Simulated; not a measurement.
# SnTePt2, PBE: a self-consistent calculation at fixed positions

Program: an electronic-structure code (development build), plane waves with its own PAW datasets. The cell is a known structure type with other elements put in, then strained and with its atoms displaced. It was generated, and needn't be a real material.

## Input

Lengths are in Å, energies in eV and positions fractional. Keys for the starting density, mixing and convergence are left out.

```yaml
crystal:
  lattice:
    - [0.023534, 3.565978, 3.505425]
    - [3.333189, 0.146173, 3.382787]
    - [3.318054, 3.428204, 0.161308]
  atoms:
    - { symbol: Sn, position: [0.485105, 0.503968, 0.540182] }
    - { symbol: Te, position: [0.013589, 0.987278, 0.996965] }
    - { symbol: Pt, position: [0.314975, 0.255479, 0.238758] }
    - { symbol: Pt, position: [0.785429, 0.719362, 0.750354] }
kpoints:
  mp_grid: { grid: [5, 5, 5], shift: [0.5, 0.5, 0.5] }
magnetization:
  spin_polarized: false
scf:
  occupations: { method: fermi_dirac }
  lower_state_search: "off"
hamiltonian:
  pseudopotentials: { kind: paw }
  xc: pbe
basis:
  ecutwfc: 420
```

## Result

- Free energy: -38050.0289 eV per cell, -9512.5072 eV per atom (its zero depends on the PAW datasets)
- Energy extrapolated to zero smearing: -38050.0023 eV per cell
- Valence electrons: 66
- k-points at the start of the run: 63
- Spin: not polarised

Electrons near each atom are the smooth valence density's integral over a sphere (radii in Å: Sn 1.40, Te 1.40, Pt 1.40). The spheres may overlap, only waves up to 11 Å⁻¹ are summed, and the values aren't ionic charges.

| Atom | Electrons |
|---|---|
| Sn 1 | 12.33 |
| Te 2 | 14.12 |
| Pt 3 | 17.03 |
| Pt 4 | 16.97 |

Long-wave Fourier components of the smooth valence density, as its integral over the cell times exp(-iG·r), in electrons:

| h k l | d, Å | Re | Im |
|---|---|---|---|
| 1 1 1 | 4.010 | 6.06 | 1.06 |
| 1 0 0 | 3.973 | -0.88 | -1.13 |
| 0 1 0 | 3.790 | -1.54 | 0.89 |
| 0 0 1 | 3.766 | 2.68 | 2.63 |
| 1 0 1 | 3.415 | -4.05 | 4.61 |
| 1 1 0 | 3.354 | -3.69 | 6.06 |
| 0 1 1 | 3.314 | -4.96 | -4.11 |
| 2 1 1 | 2.500 | 29.5 | -9.74 |
| 1 1 2 | 2.380 | 29.6 | -5.23 |
| 1 -1 0 | 2.376 | 29.1 | -6.92 |
| 1 2 1 | 2.371 | 29.5 | -2.60 |
| 1 0 -1 | 2.344 | 28.5 | -4.24 |
| 0 1 -1 | 2.299 | 28.9 | 2.52 |
| 2 1 2 | 2.102 | -1.60 | 2.98 |

This state isn't known to be the ground state.
